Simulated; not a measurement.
# Mn2P2, PBE +U: a self-consistent calculation at fixed positions

Program: an electronic-structure code (development build), plane waves with its own PAW datasets. The cell is a known structure type with other elements put in, at an estimated volume. It was generated, and needn't be a real material.

## Input

Lengths are in Å, energies in eV and positions fractional. Keys for the starting density, mixing and convergence are left out.

```yaml
crystal:
  lattice:
    - [4.95371118, 2.47685559, 2.47685559]
    - [2.47685559, 4.95371118, 2.47685559]
    - [2.47685559, 2.47685559, 4.95371118]
  atoms:
    - { symbol: Mn, position: [0.0, 0.0, 0.0], spin: 4.0 }
    - { symbol: Mn, position: [0.5, 0.5, 0.5], spin: 4.0 }
    - { symbol: P, position: [0.25, 0.25, 0.25] }
    - { symbol: P, position: [0.75, 0.75, 0.75] }
kpoints:
  mp_grid: { grid: [6, 6, 6], shift: [0.5, 0.5, 0.5] }
magnetization:
  spin_polarized: true
scf:
  occupations: { method: fermi_dirac }
hamiltonian:
  pseudopotentials: { kind: paw }
  xc: pbe
  hubbard:
    projectors: all-electron-ortho-atomic
    sites: [{ species: Mn, l: d, u_eff: 6.87 }]
basis:
  ecutwfc: 420
```

## Result

- Free energy: -9304.6722 eV per cell, -2326.1680 eV per atom (its zero depends on the PAW datasets)
- Energy extrapolated to zero smearing: -9304.6520 eV per cell
- Valence electrons: 40
- k-points at the start of the run: 28
- Spin: collinear
- Total spin moment of the cell: about 8.1 μB

Electrons near each atom are the smooth valence density's integral over a sphere (radii in Å: Mn 1.40, P 1.39). The spheres may overlap, only waves up to 11 Å⁻¹ are summed, and the values aren't ionic charges. The spin moments are the program's own, from other spheres that don't overlap.

| Atom | Electrons | Spin moment, μB |
|---|---|---|
| Mn 1 | 14.35 | 4.18 |
| Mn 2 | 14.35 | 4.18 |
| P 3 | 4.79 | -0.33 |
| P 4 | 4.79 | -0.33 |

Long-wave Fourier components of the smooth valence density, as the integral over the cell of the density times exp(-iG·r), in electrons:

| h k l | d, Å | Re | Im |
|---|---|---|---|
| 0 1 1 | 2.860 | 16.7 | 0.00 |
| 1 0 1 | 2.860 | 16.7 | 0.00 |
| 1 1 0 | 2.860 | 16.7 | 0.00 |
| 2 2 2 | 2.860 | 16.7 | 0.00 |
| 1 1 2 | 2.477 | 20.2 | 0.00 |
| 1 2 1 | 2.477 | 20.2 | 0.00 |
| 2 1 1 | 2.477 | 20.2 | 0.00 |
| 1 0 -1 | 1.751 | 13.0 | 0.00 |
| 2 3 3 | 1.751 | 13.0 | 0.00 |
| 0 1 -1 | 1.751 | 13.0 | 0.00 |
| 1 -1 0 | 1.751 | 13.0 | 0.00 |
| 3 2 3 | 1.751 | 13.0 | 0.00 |
| 3 3 2 | 1.751 | 13.0 | 0.00 |
| 0 0 2 | 1.494 | 10.9 | 0.00 |

This state isn't known to be the ground state.
